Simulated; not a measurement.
# GdBi2O4I, PBE +U: a self-consistent calculation at fixed positions

Program: an electronic-structure code (development build), plane waves with its own PAW datasets. The cell is strained, with displaced atoms. It was generated, and needn't be a real material.

## Input

Lengths are in Å, energies in eV and positions fractional. Keys for the starting density, mixing and convergence are left out.

```yaml
crystal:
  lattice:
    - [3.934176, -0.034685, 0.009398]
    - [-0.034685, 3.948619, -0.010488]
    - [0.022929, -0.025589, 9.437676]
  atoms:
    - { symbol: Gd, position: [0.972199, 0.009548, 0.000815], spin: 7.0 }
    - { symbol: Bi, position: [0.507159, 0.555101, 0.764958], spin: 0.0 }
    - { symbol: Bi, position: [0.534279, 0.452037, 0.261243], spin: 0.0 }
    - { symbol: O, position: [0.541915, 0.979993, 0.818364], spin: 0.0 }
    - { symbol: O, position: [0.942122, 0.518375, 0.874053], spin: 0.0 }
    - { symbol: O, position: [0.489622, 0.992364, 0.133771], spin: 0.0 }
    - { symbol: O, position: [0.980697, 0.482575, 0.139369], spin: 0.0 }
    - { symbol: I, position: [0.032479, 0.971789, 0.500251], spin: 0.0 }
kpoints:
  mp_grid: { grid: [5, 5, 2], shift: [0.0, 0.0, 0.5] }
magnetization:
  spin_polarized: true
scf:
  occupations: { method: fermi_dirac }
hamiltonian:
  pseudopotentials: { kind: paw }
  xc: pbe
  hubbard:
    projectors: atomic
    sites: [{ species: Gd, l: f, u_eff: 6.26 }]
    double_counting: amf
basis:
  ecutwfc: 420
```

## Result

- Free energy: -43914.8160 eV per cell, -5489.3520 eV per atom (its zero depends on the PAW datasets)
- Energy extrapolated to zero smearing: -43914.8159 eV per cell
- Valence electrons: 89
- k-points at the start of the run: 25
- Spin: collinear
- Total spin moment of the cell: about 1.0 μB

Electrons near each atom are the smooth valence density's integral over a sphere (radii in Å: Gd 1.40, Bi 1.40, O 0.95, I 1.40). The spheres may overlap, only waves up to 11 Å⁻¹ are summed, and the values aren't ionic charges. The spin moments are the program's own, from other spheres that don't overlap.

| Atom | Electrons | Spin moment, μB |
|---|---|---|
| Gd 1 | 15.84 | 0.96 |
| Bi 2 | 13.53 | 0.00 |
| Bi 3 | 12.73 | 0.00 |
| O 4 | 5.94 | 0.00 |
| O 5 | 5.79 | 0.01 |
| O 6 | 5.70 | 0.00 |
| O 7 | 5.72 | 0.01 |
| I 8 | 15.12 | 0.00 |

Eigenvalues of the Hubbard occupation matrices (spin up; spin down):

- Gd 1 4f: 0.01 0.01 0.01 1.00 1.00 1.00 1.00; 0.01 0.01 0.01 0.05 1.00 1.00 1.00

Long-wave Fourier components of the smooth valence density, as its integral over the cell times exp(-iG·r), in electrons:

| h k l | d, Å | Re | Im |
|---|---|---|---|
| 0 0 1 | 9.438 | 15.2 | 0.56 |
| 0 0 2 | 4.719 | 0.40 | 2.18 |
| 0 1 0 | 3.948 | 6.06 | 2.71 |
| 1 0 0 | 3.934 | 4.87 | 5.68 |
| 0 1 -1 | 3.649 | 6.13 | -2.96 |
| 1 0 1 | 3.637 | 0.75 | 4.92 |
| 0 1 1 | 3.635 | -7.92 | -0.66 |
| 1 0 -1 | 3.625 | 2.05 | 7.87 |
| 0 0 3 | 3.146 | -15.9 | -3.17 |
| 0 1 -2 | 3.036 | 34.4 | 4.33 |
| 1 0 2 | 3.029 | 35.8 | -4.68 |
| 0 1 2 | 3.020 | 31.3 | -3.11 |
| 1 0 -2 | 3.014 | 40.8 | -1.32 |
| 1 -1 0 | 2.811 | 15.2 | -3.18 |

This state isn't known to be the ground state.
